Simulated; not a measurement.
# Ca2Co2SnC, r2SCAN: a self-consistent calculation at fixed positions

Program: an electronic-structure code (development build), plane waves with its own PAW datasets. The cell is a known structure type with other elements put in, then strained and with its atoms displaced. It was generated, and needn't be a real material.

## Input

Lengths are in Å, energies in eV and positions fractional. Keys for the starting density, mixing and convergence are left out.

```yaml
crystal:
  lattice:
    - [-2.047018, 2.919515, 4.447008]
    - [4.175419, 0.055865, -0.000128]
    - [2.128679, 2.977861, -4.448677]
  atoms:
    - { symbol: Ca, position: [0.20573, 0.693747, 0.803807] }
    - { symbol: Ca, position: [0.830274, 0.355635, 0.177164] }
    - { symbol: Co, position: [0.286291, 0.99141, 0.30799] }
    - { symbol: Co, position: [0.711098, 0.00146, 0.701442] }
    - { symbol: Sn, position: [0.510399, 0.47168, 0.522977] }
    - { symbol: C, position: [0.987893, 0.027468, 0.982066] }
kpoints:
  mp_grid: { grid: [4, 5, 4], shift: [0.0, 0.5, 0.5] }
magnetization:
  spin_polarized: false
scf:
  occupations: { method: gaussian, width: 0.0106 }
  lower_state_search: "off"
hamiltonian:
  pseudopotentials: { kind: paw }
  xc: r2scan
basis:
  ecutwfc: 500
```

## Result

- Free energy: -20197.3199 eV per cell, -3366.2200 eV per atom (its zero depends on the PAW datasets)
- Energy extrapolated to zero smearing: -20197.3198 eV per cell
- Valence electrons: 72
- k-points at the start of the run: 40
- Spin: not polarised

Electrons near each atom are the smooth valence density's integral over a sphere (radii in Å: Ca 1.40, Co 1.39, Sn 1.40, C 1.06). The spheres may overlap, only waves up to 11 Å⁻¹ are summed, and the values aren't ionic charges.

| Atom | Electrons |
|---|---|
| Ca 1 | 8.47 |
| Ca 2 | 8.49 |
| Co 3 | 17.21 |
| Co 4 | 17.71 |
| Sn 5 | 12.68 |
| C 6 | 4.03 |

Long-wave Fourier components of the smooth valence density, as its integral over the cell times exp(-iG·r), in electrons:

| h k l | d, Å | Re | Im |
|---|---|---|---|
| 0 0 1 | 4.916 | -11.8 | 2.61 |
| 1 0 0 | 4.913 | -9.03 | 0.26 |
| 1 0 -1 | 4.448 | 33.1 | 3.65 |
| 1 -1 -1 | 3.779 | 17.5 | 1.88 |
| 0 1 0 | 3.779 | 14.9 | -0.58 |
| 0 1 1 | 3.451 | -8.62 | 1.39 |
| 1 -1 0 | 3.364 | -7.99 | -1.92 |
| 1 0 1 | 2.948 | 0.06 | -1.37 |
| 1 -1 -2 | 2.727 | 8.26 | -0.68 |
| 1 1 0 | 2.726 | 10.9 | -1.19 |
| 0 1 -1 | 2.683 | 6.63 | -0.01 |
| 2 -1 -1 | 2.683 | 13.2 | -1.91 |
| 1 0 -2 | 2.650 | -23.9 | -0.44 |
| 2 0 -1 | 2.648 | -17.4 | 2.43 |

This state isn't known to be the ground state.
